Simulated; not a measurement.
# F10As2, a composed functional: a self-consistent calculation at fixed positions

Program: an electronic-structure code (development build), plane waves with its own PAW datasets. The cell is strained, with displaced atoms. It was generated, and needn't be a real material.

## Input

Lengths are in Å, energies in eV and positions fractional. Keys for the starting density, mixing and convergence are left out.

```yaml
crystal:
  lattice:
    - [2.810564, 5.03556, 0.029615]
    - [-3.102001, 5.203821, 0.038901]
    - [-0.01032, 0.043965, 6.436562]
  atoms:
    - { symbol: F, position: [0.346826, 0.34234, 0.976473] }
    - { symbol: F, position: [0.672936, 0.67033, 0.467141] }
    - { symbol: F, position: [0.330307, 0.334265, 0.507065] }
    - { symbol: F, position: [0.647417, 0.669696, 0.020154] }
    - { symbol: F, position: [0.16223, 0.186668, 0.249496] }
    - { symbol: F, position: [0.806942, 0.368933, 0.738163] }
    - { symbol: F, position: [0.680673, 0.157361, 0.252958] }
    - { symbol: F, position: [0.851111, 0.838395, 0.741769] }
    - { symbol: F, position: [0.16874, 0.657025, 0.239032] }
    - { symbol: F, position: [0.339864, 0.843346, 0.742713] }
    - { symbol: As, position: [0.323236, 0.354063, 0.265038] }
    - { symbol: As, position: [0.676192, 0.664604, 0.761859] }
kpoints:
  mp_grid: { grid: [4, 4, 3], shift: [0.5, 0.5, 0.5] }
magnetization:
  spin_polarized: false
scf:
  occupations: { method: fermi_dirac, width: 0.0388 }
  lower_state_search: "off"
hamiltonian:
  pseudopotentials: { kind: paw }
  xc: { exchange: { b88: 0.53, pbe: 0.47 }, correlation: pbe }
basis:
  ecutwfc: 420
```

## Result

- Free energy: -17809.9143 eV per cell, -1484.1595 eV per atom (its zero depends on the PAW datasets)
- Energy extrapolated to zero smearing: -17809.9143 eV per cell
- Valence electrons: 100
- k-points at the start of the run: 24
- Spin: not polarised

Electrons near each atom are the smooth valence density's integral over a sphere (radii in Å: F 0.96, As 1.40). The spheres may overlap, only waves up to 11 Å⁻¹ are summed, and the values aren't ionic charges.

| Atom | Electrons |
|---|---|
| F 1 | 6.69 |
| F 2 | 6.67 |
| F 3 | 6.91 |
| F 4 | 6.78 |
| F 5 | 6.76 |
| F 6 | 6.88 |
| F 7 | 6.68 |
| F 8 | 6.66 |
| F 9 | 6.84 |
| F 10 | 6.75 |
| As 11 | 17.84 |
| As 12 | 17.37 |

Long-wave Fourier components of the smooth valence density, as the integral over the cell of the density times exp(-iG·r), in electrons:

| h k l | d, Å | Re | Im |
|---|---|---|---|
| 0 0 1 | 6.436 | -1.01 | -0.98 |
| 0 1 0 | 5.245 | -21.7 | 1.32 |
| 1 1 0 | 5.113 | -18.3 | 1.29 |
| 1 0 0 | 4.992 | -18.1 | 0.46 |
| 0 1 1 | 4.084 | -27.8 | 3.45 |
| 0 1 -1 | 4.048 | 26.9 | 0.45 |
| 1 1 1 | 4.030 | 29.3 | -1.13 |
| 1 1 -1 | 3.978 | -25.8 | -1.01 |
| 1 0 1 | 3.953 | -28.7 | -0.20 |
| 1 0 -1 | 3.937 | 26.2 | 1.31 |
| 0 0 2 | 3.218 | -31.5 | 2.94 |
| 1 2 0 | 3.028 | 30.5 | -0.96 |
| 1 -1 0 | 2.953 | 30.1 | 1.22 |
| 2 1 0 | 2.882 | 29.5 | 2.43 |

This state isn't known to be the ground state.
